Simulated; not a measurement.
# Zr3In2Br2O5, a composed functional: a self-consistent calculation at fixed positions

Program: an electronic-structure code (development build), plane waves with its own PAW datasets. The cell is a known structure type with other elements put in, at an estimated volume. It was generated, and needn't be a real material.

## Input

Lengths are in Å, energies in eV and positions fractional. Keys for the starting density, mixing and convergence are left out.

```yaml
crystal:
  lattice:
    - [0.0, 3.888271, 0.0]
    - [3.888271, 0.0, 0.0]
    - [1.944135, 1.944135, -11.814508]
  atoms:
    - { symbol: Zr, position: [0.5, 0.5, 0.0] }
    - { symbol: Zr, position: [0.3448, 0.3448, 0.3104] }
    - { symbol: Zr, position: [0.6552, 0.6552, 0.6896] }
    - { symbol: In, position: [0.0794, 0.0794, 0.8412] }
    - { symbol: In, position: [0.9206, 0.9206, 0.1588] }
    - { symbol: Br, position: [0.2048, 0.2048, 0.5904] }
    - { symbol: Br, position: [0.7952, 0.7952, 0.4096] }
    - { symbol: O, position: [0.5896, 0.0896, 0.8208] }
    - { symbol: O, position: [0.0896, 0.5896, 0.8208] }
    - { symbol: O, position: [0.4104, 0.9104, 0.1792] }
    - { symbol: O, position: [0.9104, 0.4104, 0.1792] }
    - { symbol: O, position: [0.0, 0.0, 0.0] }
kpoints:
  mp_grid: { grid: [5, 5, 2], shift: [0.5, 0.5, 0.0] }
magnetization:
  spin_polarized: false
scf:
  occupations: { method: gaussian, width: 0.0443 }
  lower_state_search: "off"
hamiltonian:
  pseudopotentials: { kind: paw }
  xc: { exchange: r2scan, correlation: pbesol }
basis:
  ecutwfc: 500
```

## Result

- Free energy: -32294.2428 eV per cell, -2691.1869 eV per atom (its zero depends on the PAW datasets)
- Energy extrapolated to zero smearing: -32294.2369 eV per cell
- Valence electrons: 106
- k-points at the start of the run: 18
- Spin: not polarised

Electrons near each atom are the smooth valence density's integral over a sphere (radii in Å: Zr 1.40, In 1.40, Br 1.40, O 0.95). The spheres may overlap, only waves up to 11 Å⁻¹ are summed, and the values aren't ionic charges.

| Atom | Electrons |
|---|---|
| Zr 1 | 9.80 |
| Zr 2 | 9.90 |
| Zr 3 | 9.90 |
| In 4 | 12.73 |
| In 5 | 12.73 |
| Br 6 | 6.23 |
| Br 7 | 6.23 |
| O 8 | 5.86 |
| O 9 | 5.86 |
| O 10 | 5.86 |
| O 11 | 5.86 |
| O 12 | 5.92 |

Long-wave Fourier components of the smooth valence density, as its integral over the cell times exp(-iG·r), in electrons:

| h k l | d, Å | Re | Im |
|---|---|---|---|
| 0 0 1 | 11.815 | 21.4 | 0.00 |
| 0 0 2 | 5.907 | -17.3 | 0.00 |
| 0 0 3 | 3.938 | -10.5 | 0.00 |
| 0 1 0 | 3.837 | 7.31 | 0.00 |
| 0 1 1 | 3.837 | 7.30 | 0.00 |
| 1 0 0 | 3.837 | 7.31 | 0.00 |
| 1 0 1 | 3.837 | 7.30 | 0.00 |
| 0 1 2 | 3.487 | 7.33 | 0.00 |
| 0 1 -1 | 3.487 | 7.33 | 0.00 |
| 1 0 2 | 3.487 | 7.33 | 0.00 |
| 1 0 -1 | 3.487 | 7.33 | 0.00 |
| 0 1 -2 | 3.003 | -9.57 | 0.00 |
| 1 0 -2 | 3.003 | -9.57 | 0.00 |
| 0 1 3 | 3.003 | -9.58 | 0.00 |

This state isn't known to be the ground state.
